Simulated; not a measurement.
# O3PbTi, a composed functional: a self-consistent calculation at fixed positions

Program: an electronic-structure code (development build), plane waves with its own PAW datasets. The cell is strained, with displaced atoms. It was generated, and needn't be a real material.

## Input

Lengths are in Å, energies in eV and positions fractional. Keys for the starting density, mixing and convergence are left out.

```yaml
crystal:
  lattice:
    - [3.84554983, -0.025803, 0.00138634]
    - [-0.025803, 3.82218025, -0.0028938]
    - [0.00146834, -0.00306496, 4.06715332]
  atoms:
    - { symbol: O, position: [0.51003388, 0.9954584, 0.61761688] }
    - { symbol: O, position: [0.00840861, 0.50026268, 0.59986757] }
    - { symbol: O, position: [0.50558235, 0.50410384, 0.12079311] }
    - { symbol: Pb, position: [0.99742983, 0.00560987, 0.97375229] }
    - { symbol: Ti, position: [0.49676149, 0.4972275, 0.53823235] }
kpoints:
  mp_grid: { grid: [3, 3, 3], shift: [0, 0, 0] }
magnetization:
  spin_polarized: false
scf:
  occupations: { method: methfessel_paxton, width: 0.0407 }
hamiltonian:
  pseudopotentials: { kind: paw }
  xc:
    exchange: pbe
    correlation: pbe
    exx: { coeff: 0.114, omega: 0.162 }
basis:
  ecutwfc: 420
```

## Result

The hybrid ran on the mesh above. Its free energy and density were then corrected to a 5×5×5 mesh, by adding the change that a PBE run showed between the two meshes.

- Free energy: -16113.2088 eV per cell, -3222.6418 eV per atom (its zero depends on the PAW datasets)
- Valence electrons: 44
- k-points at the start of the run: 14
- Spin: not polarised

Electrons near each atom are the smooth valence density's integral over a sphere (radii in Å: O 0.95, Pb 1.40, Ti 1.40). The spheres may overlap, only waves up to 11 Å⁻¹ are summed, and the values aren't ionic charges.

| Atom | Electrons |
|---|---|
| O 1 | 5.79 |
| O 2 | 5.78 |
| O 3 | 5.78 |
| Pb 4 | 11.92 |
| Ti 5 | 12.52 |

Long-wave Fourier components of the smooth valence density, as the integral over the cell of the density times exp(-iG·r), in electrons:

| h k l | d, Å | Re | Im |
|---|---|---|---|
| 0 0 1 | 4.067 | -3.32 | 6.52 |
| 1 0 0 | 3.845 | -4.32 | 0.19 |
| 0 1 0 | 3.822 | -4.33 | -0.18 |
| 1 0 1 | 2.795 | 10.1 | 2.42 |
| 1 0 -1 | 2.793 | 9.93 | -1.76 |
| 0 1 -1 | 2.787 | 10.5 | -2.97 |
| 0 1 1 | 2.783 | 10.6 | 2.69 |
| 1 -1 0 | 2.729 | 9.13 | 0.94 |
| 1 1 0 | 2.693 | 8.98 | 0.24 |
| 1 -1 1 | 2.268 | 7.52 | -5.00 |
| 1 -1 -1 | 2.265 | 8.32 | 4.65 |
| 1 1 -1 | 2.246 | 8.21 | 4.07 |
| 1 1 1 | 2.245 | 7.44 | -5.49 |
| 0 0 2 | 2.034 | 9.86 | -10.1 |

This state isn't known to be the ground state.
